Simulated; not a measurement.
# Dy4In2Ge4, PBE +U: a self-consistent calculation at fixed positions

Program: an electronic-structure code (development build), plane waves with its own PAW datasets. The cell matches entry 4000652 of the Crystallography Open Database, at 0.960 times its volume per atom.

## Input

Lengths are in Å, energies in eV and positions fractional. Keys for the starting density, mixing and convergence are left out.

```yaml
crystal:
  lattice:
    - [7.19842514, 0.0, 0.0]
    - [0.0, 7.19842514, 0.0]
    - [0.0, 0.0, 4.11358312]
  atoms:
    - { symbol: Dy, position: [0.17813, 0.67813, 0.5], spin: 5.0 }
    - { symbol: Dy, position: [0.32187, 0.17813, 0.5], spin: -5.0 }
    - { symbol: Dy, position: [0.82187, 0.32187, 0.5], spin: 5.0 }
    - { symbol: Dy, position: [0.67813, 0.82187, 0.5], spin: -5.0 }
    - { symbol: In, position: [0.0, 0.0, 0.0], spin: 0.0 }
    - { symbol: In, position: [0.5, 0.5, 0.0], spin: 0.0 }
    - { symbol: Ge, position: [0.37847, 0.87847, 0.0], spin: 0.0 }
    - { symbol: Ge, position: [0.12153, 0.37847, 0.0], spin: 0.0 }
    - { symbol: Ge, position: [0.62153, 0.12153, 0.0], spin: 0.0 }
    - { symbol: Ge, position: [0.87847, 0.62153, 0.0], spin: 0.0 }
kpoints:
  mp_grid: { grid: [3, 3, 5], shift: [0.5, 0.5, 0.0] }
magnetization:
  spin_polarized: true
scf:
  occupations: { method: fermi_dirac }
hamiltonian:
  pseudopotentials: { kind: paw }
  xc: pbe
  hubbard:
    projectors: all-electron-ortho-atomic
    sites: [{ species: Dy, l: f, u_eff: 3.83 }]
basis:
  ecutwfc: 420
```

## Result

- Free energy: -70801.4580 eV per cell, -7080.1458 eV per atom (its zero depends on the PAW datasets)
- Energy extrapolated to zero smearing: -70801.3376 eV per cell
- Valence electrons: 162
- k-points at the start of the run: 23 (the crystal's symmetry wasn't imposed)
- Spin: collinear
- Total spin moment of the cell: about 0.0 μB

Electrons near each atom are the smooth valence density's integral over a sphere (radii in Å: Dy 1.40, In 1.40, Ge 1.40). The spheres may overlap, only waves up to 11 Å⁻¹ are summed, and the values aren't ionic charges. The spin moments are the program's own, from other spheres that don't overlap.

| Atom | Electrons | Spin moment, μB |
|---|---|---|
| Dy 1 | 17.85 | 4.92 |
| Dy 2 | 17.85 | -4.92 |
| Dy 3 | 17.85 | 4.92 |
| Dy 4 | 17.85 | -4.92 |
| In 5 | 11.49 | 0.00 |
| In 6 | 11.49 | 0.00 |
| Ge 7 | 13.19 | 0.00 |
| Ge 8 | 13.19 | 0.00 |
| Ge 9 | 13.19 | 0.00 |
| Ge 10 | 13.19 | 0.00 |

Long-wave Fourier components of the smooth valence density, as its integral over the cell times exp(-iG·r), in electrons:

| h k l | d, Å | Re | Im |
|---|---|---|---|
| 1 1 0 | 5.090 | -16.9 | 0.00 |
| 1 -1 0 | 5.090 | -16.9 | 0.00 |
| 0 0 1 | 4.114 | 3.52 | 0.00 |
| 0 2 0 | 3.599 | -15.6 | 0.00 |
| 2 0 0 | 3.599 | -15.6 | 0.00 |
| 1 2 0 | 3.219 | -9.10 | 0.00 |
| 1 -2 0 | 3.219 | 9.10 | 0.00 |
| 2 1 0 | 3.219 | 9.10 | 0.00 |
| 2 -1 0 | 3.219 | -9.10 | 0.00 |
| 1 1 1 | 3.199 | 4.98 | 0.00 |
| 1 1 -1 | 3.199 | 4.98 | 0.00 |
| 1 -1 1 | 3.199 | 4.98 | 0.00 |
| 1 -1 -1 | 3.199 | 4.98 | 0.00 |
| 0 2 1 | 2.709 | 43.8 | 0.00 |

This state isn't known to be the ground state. An open f shell has many self-consistent states, and a run often ends in a higher one.
